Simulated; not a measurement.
# Cu5VSe8SnZn, r2SCAN: a self-consistent calculation at fixed positions

Program: an electronic-structure code (development build), plane waves with its own PAW datasets. The cell is a stack of two films. It was generated, and needn't be a real material.

## Input

Lengths are in Å, energies in eV and positions fractional. Keys for the starting density, mixing and convergence are left out.

```yaml
crystal:
  lattice:
    - [5.465992, -0.002661, 0.044223]
    - [0.002661, -5.478951, -0.03053]
    - [0.09392, 0.064841, 11.852262]
  atoms:
    - { symbol: Cu, position: [0.505725, 0.867672, 0.290867] }
    - { symbol: Cu, position: [0.998688, 0.895467, 0.065487] }
    - { symbol: Cu, position: [0.010421, 0.370589, 0.28659] }
    - { symbol: V, position: [0.994413, 0.87722, 0.294963] }
    - { symbol: Se, position: [0.768297, 0.636353, 0.174596] }
    - { symbol: Se, position: [0.7693, 0.141097, 0.398486] }
    - { symbol: Se, position: [0.258319, 0.629459, 0.400946] }
    - { symbol: Se, position: [0.236539, 0.118496, 0.172062] }
    - { symbol: Sn, position: [0.370578, 0.055709, 0.660104] }
    - { symbol: Se, position: [0.625052, 0.320995, 0.779287] }
    - { symbol: Se, position: [0.620555, 0.788791, 0.530057] }
    - { symbol: Se, position: [0.109797, 0.794303, 0.780285] }
    - { symbol: Se, position: [0.092533, 0.31177, 0.521046] }
    - { symbol: Cu, position: [0.36522, 0.553964, 0.893697] }
    - { symbol: Cu, position: [0.852975, 0.041587, 0.892985] }
    - { symbol: Zn, position: [0.86343, 0.559563, 0.651722] }
kpoints:
  mp_grid: { grid: [4, 4, 2], shift: [0.0, 0.0, 0.5] }
magnetization:
  spin_polarized: false
scf:
  occupations: { method: fermi_dirac }
  lower_state_search: "off"
hamiltonian:
  pseudopotentials: { kind: paw }
  xc: r2scan
basis:
  ecutwfc: 500
```

## Result

- Free energy: -89261.4814 eV per cell, -5578.8426 eV per atom (its zero depends on the PAW datasets)
- Energy extrapolated to zero smearing: -89261.3826 eV per cell
- Valence electrons: 262
- k-points at the start of the run: 16
- Spin: not polarised

Electrons near each atom are the smooth valence density's integral over a sphere (radii in Å: Cu 1.40, V 1.40, Se 1.40, Sn 1.40, Zn 1.40). The spheres may overlap, only waves up to 11 Å⁻¹ are summed, and the values aren't ionic charges.

| Atom | Electrons |
|---|---|
| Cu 1 | 18.83 |
| Cu 2 | 18.73 |
| Cu 3 | 19.02 |
| V 4 | 12.67 |
| Se 5 | 15.29 |
| Se 6 | 15.44 |
| Se 7 | 15.36 |
| Se 8 | 15.34 |
| Sn 9 | 12.37 |
| Se 10 | 15.27 |
| Se 11 | 15.23 |
| Se 12 | 15.23 |
| Se 13 | 15.19 |
| Cu 14 | 18.29 |
| Cu 15 | 18.42 |
| Zn 16 | 11.53 |

Long-wave Fourier components of the smooth valence density, as its integral over the cell times exp(-iG·r), in electrons:

| h k l | d, Å | Re | Im |
|---|---|---|---|
| 0 0 1 | 11.851 | -15.7 | -22.1 |
| 0 0 2 | 5.925 | -36.4 | 28.1 |
| 0 1 0 | 5.479 | 19.1 | 21.7 |
| 1 0 0 | 5.465 | 32.6 | 3.38 |
| 0 1 -1 | 4.994 | 3.40 | 22.4 |
| 1 0 1 | 4.994 | 9.90 | -22.3 |
| 0 1 1 | 4.952 | 22.8 | -5.65 |
| 1 0 -1 | 4.933 | 13.4 | 20.0 |
| 1 0 2 | 4.050 | 3.12 | -7.33 |
| 0 1 -2 | 4.045 | -2.82 | 7.33 |
| 0 1 2 | 4.001 | 5.91 | -6.43 |
| 1 0 -2 | 3.986 | 2.02 | 9.05 |
| 0 0 3 | 3.950 | -13.4 | 17.9 |
| 1 1 0 | 3.872 | 9.38 | -1.22 |

This state isn't known to be the ground state.
